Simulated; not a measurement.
# Zn4Ce4, PBE: a self-consistent calculation at fixed positions

Program: an electronic-structure code (development build), plane waves with its own PAW datasets. The cell is strained, with displaced atoms. It was generated, and needn't be a real material.

## Input

Lengths are in Å, energies in eV and positions fractional. Keys for the starting density, mixing and convergence are left out.

```yaml
crystal:
  lattice:
    - [7.542727, 3.48159, 0.116257]
    - [-0.25569, 7.474561, 0.326627]
    - [-0.023528, 0.163314, 3.755526]
  atoms:
    - { symbol: Zn, position: [0.254471, 0.126239, 0.49127] }
    - { symbol: Zn, position: [0.251568, 0.624949, 0.504629] }
    - { symbol: Zn, position: [0.747054, 0.379128, 0.522227] }
    - { symbol: Zn, position: [0.75015, 0.869105, 0.485092] }
    - { symbol: Ce, position: [0.003708, 0.997079, 0.970402] }
    - { symbol: Ce, position: [0.991062, 0.494892, 0.986198] }
    - { symbol: Ce, position: [0.496853, 0.234226, 0.99069] }
    - { symbol: Ce, position: [0.498161, 0.741386, 0.994995] }
kpoints:
  mp_grid: { grid: [3, 3, 5], shift: [0.5, 0.5, 0.5] }
magnetization:
  spin_polarized: false
scf:
  occupations: { method: fermi_dirac }
  lower_state_search: "off"
hamiltonian:
  pseudopotentials: { kind: paw }
  xc: pbe
basis:
  ecutwfc: 420
```

## Result

- Free energy: -39579.6809 eV per cell, -4947.4601 eV per atom (its zero depends on the PAW datasets)
- Energy extrapolated to zero smearing: -39579.1569 eV per cell
- Valence electrons: 96
- k-points at the start of the run: 23
- Spin: not polarised

Electrons near each atom are the smooth valence density's integral over a sphere (radii in Å: Zn 1.40, Ce 1.40). The spheres may overlap, only waves up to 11 Å⁻¹ are summed, and the values aren't ionic charges.

| Atom | Electrons |
|---|---|
| Zn 1 | 11.19 |
| Zn 2 | 11.15 |
| Zn 3 | 11.17 |
| Zn 4 | 11.16 |
| Ce 5 | 9.30 |
| Ce 6 | 9.31 |
| Ce 7 | 9.31 |
| Ce 8 | 9.31 |

Long-wave Fourier components of the smooth valence density, as its integral over the cell times exp(-iG·r), in electrons:

| h k l | d, Å | Re | Im |
|---|---|---|---|
| 1 0 0 | 7.657 | -0.65 | 0.02 |
| 0 1 0 | 6.875 | -0.12 | 0.32 |
| 1 1 0 | 6.524 | -1.01 | -1.08 |
| 1 -1 0 | 4.347 | 0.24 | -1.12 |
| 2 1 0 | 4.084 | 0.99 | -1.02 |
| 2 0 0 | 3.829 | -12.6 | 1.24 |
| 0 0 1 | 3.745 | -12.9 | 2.46 |
| 1 2 0 | 3.720 | -13.2 | 3.06 |
| 0 2 0 | 3.438 | -0.22 | -1.18 |
| 0 1 1 | 3.410 | 1.69 | -1.90 |
| 1 0 -1 | 3.375 | 1.03 | -0.86 |
| 1 1 1 | 3.354 | 0.97 | 2.08 |
| 1 0 1 | 3.353 | -0.26 | 1.08 |
| 2 2 0 | 3.262 | 1.42 | -1.04 |

This state isn't known to be the ground state.
